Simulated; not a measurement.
# Ag2, BLYP: a self-consistent calculation at fixed positions

Program: an electronic-structure code (development build), plane waves with its own PAW datasets. The system is an isolated atom, molecule or cluster in a periodic box.

## Input

Lengths are in Å, energies in eV and positions fractional. Keys for the starting density, mixing and convergence are left out.

```yaml
crystal:
  lattice:
    - [12.065123, 0.0, 0.0]
    - [0.0, 10.99823, 0.0]
    - [0.0, 0.0, 10.606628]
  atoms:
    - { symbol: Ag, position: [0.054051, 0.943663, 0.072851] }
    - { symbol: Ag, position: [0.204751, 0.138048, 0.99949] }
kpoints:
  mp_grid: { grid: [1, 1, 1], shift: [0.0, 0.0, 0.0] }
magnetization:
  spin_polarized: false
scf:
  occupations: { method: fermi_dirac }
  lower_state_search: "off"
hamiltonian:
  pseudopotentials: { kind: paw }
  xc: blyp
basis:
  ecutwfc: 420
```

## Result

- Free energy: -15209.1288 eV per cell, -7604.5644 eV per atom (its zero depends on the PAW datasets)
- Energy extrapolated to zero smearing: -15209.1283 eV per cell
- Valence electrons: 38
- k-points at the start of the run: 1
- Spin: not polarised

Electrons near each atom are the smooth valence density's integral over a sphere (radii in Å: Ag 1.40). The spheres may overlap, only waves up to 11 Å⁻¹ are summed, and the values aren't ionic charges.

| Atom | Electrons |
|---|---|
| Ag 1 | 17.81 |
| Ag 2 | 17.81 |

Long-wave Fourier components of the smooth valence density, as its integral over the cell times exp(-iG·r), in electrons:

| h k l | d, Å | Re | Im |
|---|---|---|---|
| 1 0 0 | 12.065 | 22.6 | -23.9 |
| 0 1 0 | 10.998 | 29.1 | -7.65 |
| 0 0 1 | 10.607 | 34.7 | -8.03 |
| 1 1 0 | 8.128 | 8.12 | -14.8 |
| 1 -1 0 | 8.128 | 30.0 | -18.6 |
| 1 0 1 | 7.966 | 17.5 | -29.8 |
| 1 0 -1 | 7.966 | 22.7 | -15.0 |
| 0 1 1 | 7.635 | 29.1 | -15.3 |
| 0 1 -1 | 7.635 | 23.7 | -0.70 |
| 1 1 1 | 6.452 | 6.14 | -21.9 |
| 1 1 -1 | 6.452 | 5.97 | -6.69 |
| 1 -1 1 | 6.452 | 22.7 | -22.7 |
| 1 -1 -1 | 6.452 | 32.4 | -11.1 |
| 2 0 0 | 6.033 | -1.10 | -19.9 |

This state isn't known to be the ground state.
